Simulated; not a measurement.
# V2O8Mo, PBE: a self-consistent calculation at fixed positions

Program: an electronic-structure code (development build), plane waves with its own PAW datasets. The cell matches entry 1538319 of the Crystallography Open Database, at 1.015 times its volume per atom.

## Input

Lengths are in Å, energies in eV and positions fractional. Keys for the starting density, mixing and convergence are left out.

```yaml
crystal:
  lattice:
    - [0.0, 3.638317, 0.0]
    - [9.749082, -1.819159, 0.0]
    - [0.0, 0.0, -4.150898]
  atoms:
    - { symbol: V, position: [0.1866, 0.3732, 0.0246] }
    - { symbol: V, position: [0.8134, 0.6268, 0.0246] }
    - { symbol: O, position: [0.189, 0.378, 0.4823] }
    - { symbol: O, position: [0.811, 0.622, 0.4823] }
    - { symbol: O, position: [0.0961, 0.1922, 0.9064] }
    - { symbol: O, position: [0.9039, 0.8078, 0.9064] }
    - { symbol: Mo, position: [0.0, 0.0, 0.0284] }
    - { symbol: O, position: [0.7018, 0.4036, 0.8885] }
    - { symbol: O, position: [0.2982, 0.5964, 0.8885] }
    - { symbol: O, position: [0.0, 0.0, 0.4446] }
    - { symbol: O, position: [0.5, 0.0, 0.0704] }
kpoints:
  mp_grid: { grid: [5, 2, 4], shift: [0.5, 0.0, 0.5] }
magnetization:
  spin_polarized: false
scf:
  occupations: { method: fermi_dirac }
  lower_state_search: "off"
hamiltonian:
  pseudopotentials: { kind: paw }
  xc: pbe
basis:
  ecutwfc: 420
```

## Result

- Free energy: -15319.8869 eV per cell, -1392.7170 eV per atom (its zero depends on the PAW datasets)
- Energy extrapolated to zero smearing: -15319.8683 eV per cell
- Valence electrons: 88
- k-points at the start of the run: 12
- Spin: not polarised

Electrons near each atom are the smooth valence density's integral over a sphere (radii in Å: V 1.40, O 0.95, Mo 1.40). The spheres may overlap, only waves up to 11 Å⁻¹ are summed, and the values aren't ionic charges.

| Atom | Electrons |
|---|---|
| V 1 | 12.93 |
| V 2 | 12.93 |
| O 3 | 5.45 |
| O 4 | 5.45 |
| O 5 | 5.67 |
| O 6 | 5.67 |
| Mo 7 | 14.06 |
| O 8 | 5.62 |
| O 9 | 5.62 |
| O 10 | 5.71 |
| O 11 | 5.86 |

Long-wave Fourier components of the smooth valence density, as the integral over the cell of the density times exp(-iG·r), in electrons:

| h k l | d, Å | Re | Im |
|---|---|---|---|
| 0 1 0 | 9.749 | -6.37 | 0.00 |
| 0 2 0 | 4.875 | 16.9 | 0.00 |
| 0 0 1 | 4.151 | 34.6 | 2.41 |
| 0 1 1 | 3.819 | -0.25 | -5.99 |
| 0 1 -1 | 3.819 | -0.25 | 5.99 |
| 1 -1 0 | 3.577 | 24.4 | 0.00 |
| 1 0 0 | 3.577 | 24.4 | 0.00 |
| 0 3 0 | 3.250 | 30.0 | 0.00 |
| 1 1 0 | 3.175 | -11.1 | 0.00 |
| 1 -2 0 | 3.175 | -11.1 | 0.00 |
| 0 2 1 | 3.160 | 3.61 | -6.74 |
| 0 2 -1 | 3.160 | 3.61 | 6.74 |
| 1 0 1 | 2.709 | 5.48 | -0.02 |
| 1 0 -1 | 2.709 | 5.48 | 0.02 |

This state isn't known to be the ground state.
